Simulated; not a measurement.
# Ba2Au4Pt8, r2SCAN: a self-consistent calculation at fixed positions

Program: an electronic-structure code (development build), plane waves with its own PAW datasets. The cell is a known structure type with other elements put in, at an estimated volume. It was generated, and needn't be a real material.

## Input

Lengths are in Å, energies in eV and positions fractional. Keys for the starting density, mixing and convergence are left out.

```yaml
crystal:
  lattice:
    - [0.0, 7.046781, 0.0]
    - [7.046781, 0.0, 0.0]
    - [3.52339, 3.52339, -5.617412]
  atoms:
    - { symbol: Ba, position: [0.375, 0.125, 0.75] }
    - { symbol: Ba, position: [0.625, 0.875, 0.25] }
    - { symbol: Au, position: [0.5, 0.5, 0.0] }
    - { symbol: Au, position: [0.0, 0.5, 0.5] }
    - { symbol: Au, position: [0.0, 0.5, 0.0] }
    - { symbol: Au, position: [0.0, 0.0, 0.5] }
    - { symbol: Pt, position: [0.3447, 0.4758, 0.3436] }
    - { symbol: Pt, position: [0.9758, 0.3117, 0.8436] }
    - { symbol: Pt, position: [0.8117, 0.1806, 0.3436] }
    - { symbol: Pt, position: [0.6806, 0.8447, 0.8436] }
    - { symbol: Pt, position: [0.6553, 0.5242, 0.6564] }
    - { symbol: Pt, position: [0.0242, 0.6883, 0.1564] }
    - { symbol: Pt, position: [0.1883, 0.8194, 0.6564] }
    - { symbol: Pt, position: [0.3194, 0.1553, 0.1564] }
kpoints:
  mp_grid: { grid: [3, 3, 3], shift: [0.0, 0.0, 0.0] }
magnetization:
  spin_polarized: false
scf:
  occupations: { method: methfessel_paxton, width: 0.2622 }
  lower_state_search: "off"
hamiltonian:
  pseudopotentials: { kind: paw }
  xc: r2scan
basis:
  ecutwfc: 500
```

## Result

- Free energy: -164850.0393 eV per cell, -11775.0028 eV per atom (its zero depends on the PAW datasets)
- Energy extrapolated to zero smearing: -164850.0584 eV per cell
- Valence electrons: 240
- k-points at the start of the run: 6
- Spin: not polarised

Electrons near each atom are the smooth valence density's integral over a sphere (radii in Å: Ba 1.40, Au 1.40, Pt 1.40). The spheres may overlap, only waves up to 11 Å⁻¹ are summed, and the values aren't ionic charges.

| Atom | Electrons |
|---|---|
| Ba 1 | 7.57 |
| Ba 2 | 7.57 |
| Au 3 | 19.35 |
| Au 4 | 19.35 |
| Au 5 | 19.35 |
| Au 6 | 19.35 |
| Pt 7 | 17.70 |
| Pt 8 | 17.70 |
| Pt 9 | 17.70 |
| Pt 10 | 17.70 |
| Pt 11 | 17.70 |
| Pt 12 | 17.70 |
| Pt 13 | 17.70 |
| Pt 14 | 17.70 |

Long-wave Fourier components of the smooth valence density, as its integral over the cell times exp(-iG·r), in electrons:

| h k l | d, Å | Re | Im |
|---|---|---|---|
| 0 1 1 | 5.970 | -34.8 | 0.00 |
| 1 0 1 | 5.970 | -34.8 | 0.00 |
| 0 1 0 | 5.970 | -34.8 | 0.00 |
| 1 0 0 | 5.970 | 34.8 | 0.00 |
| 1 1 2 | 3.728 | 4.49 | 0.00 |
| 1 -1 1 | 3.728 | 4.49 | 0.00 |
| 1 -1 -1 | 3.728 | -4.49 | 0.00 |
| 1 1 0 | 3.728 | -4.49 | 0.00 |
| 0 2 1 | 3.523 | -53.7 | 0.00 |
| 2 0 1 | 3.523 | 53.7 | 0.00 |
| 0 1 2 | 3.307 | -2.18 | 0.00 |
| 1 0 2 | 3.307 | 2.18 | 0.00 |
| 0 1 -1 | 3.307 | -2.18 | 0.00 |
| 1 0 -1 | 3.307 | -2.18 | 0.00 |

This state isn't known to be the ground state.
